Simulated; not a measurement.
# B4Co4Nd2, PBE +U: a self-consistent calculation at fixed positions

Program: an electronic-structure code (development build), plane waves with its own PAW datasets. The cell matches entry 1510998 of the Crystallography Open Database, at 0.984 times its volume per atom.

## Input

Lengths are in Å, energies in eV and positions fractional. Keys for the starting density, mixing and convergence are left out.

```yaml
crystal:
  lattice:
    - [-1.83057383, 1.83057383, 4.94717425]
    - [3.66114765, -3.66114765, 9.89434851]
    - [1.83057383, 1.83057383, -4.94717425]
  atoms:
    - { symbol: B, position: [0.375, 0.1875, 0.0] }
    - { symbol: B, position: [0.375, 0.6875, 0.0] }
    - { symbol: B, position: [0.625, 0.3125, 0.0] }
    - { symbol: B, position: [0.625, 0.8125, 0.0] }
    - { symbol: Co, position: [0.75, 0.125, 0.5] }
    - { symbol: Co, position: [0.75, 0.625, 0.5] }
    - { symbol: Co, position: [0.25, 0.375, 0.5] }
    - { symbol: Co, position: [0.25, 0.875, 0.5] }
    - { symbol: Nd, position: [0.0, 0.0, 0.0] }
    - { symbol: Nd, position: [0.0, 0.5, 0.0] }
kpoints:
  mp_grid: { grid: [5, 3, 7], shift: [0.5, 0.5, 0.0] }
magnetization:
  spin_polarized: true
scf:
  occupations: { method: fermi_dirac }
hamiltonian:
  pseudopotentials: { kind: paw }
  xc: pbe
  hubbard:
    projectors: atomic
    sites:
      - { species: Co, l: d, u_eff: 5.23 }
      - { species: Nd, l: f, u_eff: 4.72 }
basis:
  ecutwfc: 420
```

## Result

- Free energy: -35778.7097 eV per cell, -3577.8710 eV per atom (its zero depends on the PAW datasets)
- Energy extrapolated to zero smearing: -35778.6046 eV per cell
- Valence electrons: 108
- k-points at the start of the run: 53 (the crystal's symmetry wasn't imposed)
- Spin: collinear
- Total spin moment of the cell: about 6.5 μB

Electrons near each atom are the smooth valence density's integral over a sphere (radii in Å: B 1.15, Co 1.39, Nd 1.40). The spheres may overlap, only waves up to 11 Å⁻¹ are summed, and the values aren't ionic charges. The spin moments are the program's own, from other spheres that don't overlap.

| Atom | Electrons | Spin moment, μB |
|---|---|---|
| B 1 | 2.66 | 0.01 |
| B 2 | 2.67 | 0.00 |
| B 3 | 2.67 | 0.00 |
| B 4 | 2.67 | 0.01 |
| Co 5 | 16.93 | -1.71 |
| Co 6 | 16.93 | -1.71 |
| Co 7 | 16.93 | 1.72 |
| Co 8 | 16.93 | 1.72 |
| Nd 9 | 11.62 | 3.02 |
| Nd 10 | 11.62 | 3.02 |

Long-wave Fourier components of the smooth valence density, as its integral over the cell times exp(-iG·r), in electrons:

| h k l | d, Å | Re | Im |
|---|---|---|---|
| 1 2 -1 | 4.947 | -39.7 | 0.00 |
| 1 0 0 | 3.434 | 10.6 | 0.01 |
| 0 2 -1 | 3.434 | 10.6 | 0.01 |
| 0 2 0 | 3.434 | 10.6 | 0.00 |
| 1 0 -1 | 3.434 | 10.6 | 0.00 |
| 0 0 1 | 2.589 | -31.6 | 0.00 |
| 1 -2 0 | 2.589 | -31.6 | 0.00 |
| 2 4 -2 | 2.474 | 50.7 | 0.00 |
| 2 2 -1 | 2.450 | 12.1 | 0.02 |
| 1 4 -1 | 2.450 | 12.1 | -0.02 |
| 1 4 -2 | 2.450 | 12.1 | 0.02 |
| 2 2 -2 | 2.450 | 12.1 | -0.01 |
| 1 2 0 | 2.294 | 51.1 | 0.00 |
| 1 2 -2 | 2.294 | 51.1 | 0.00 |

This state isn't known to be the ground state. An open f shell has many self-consistent states, and a run often ends in a higher one.
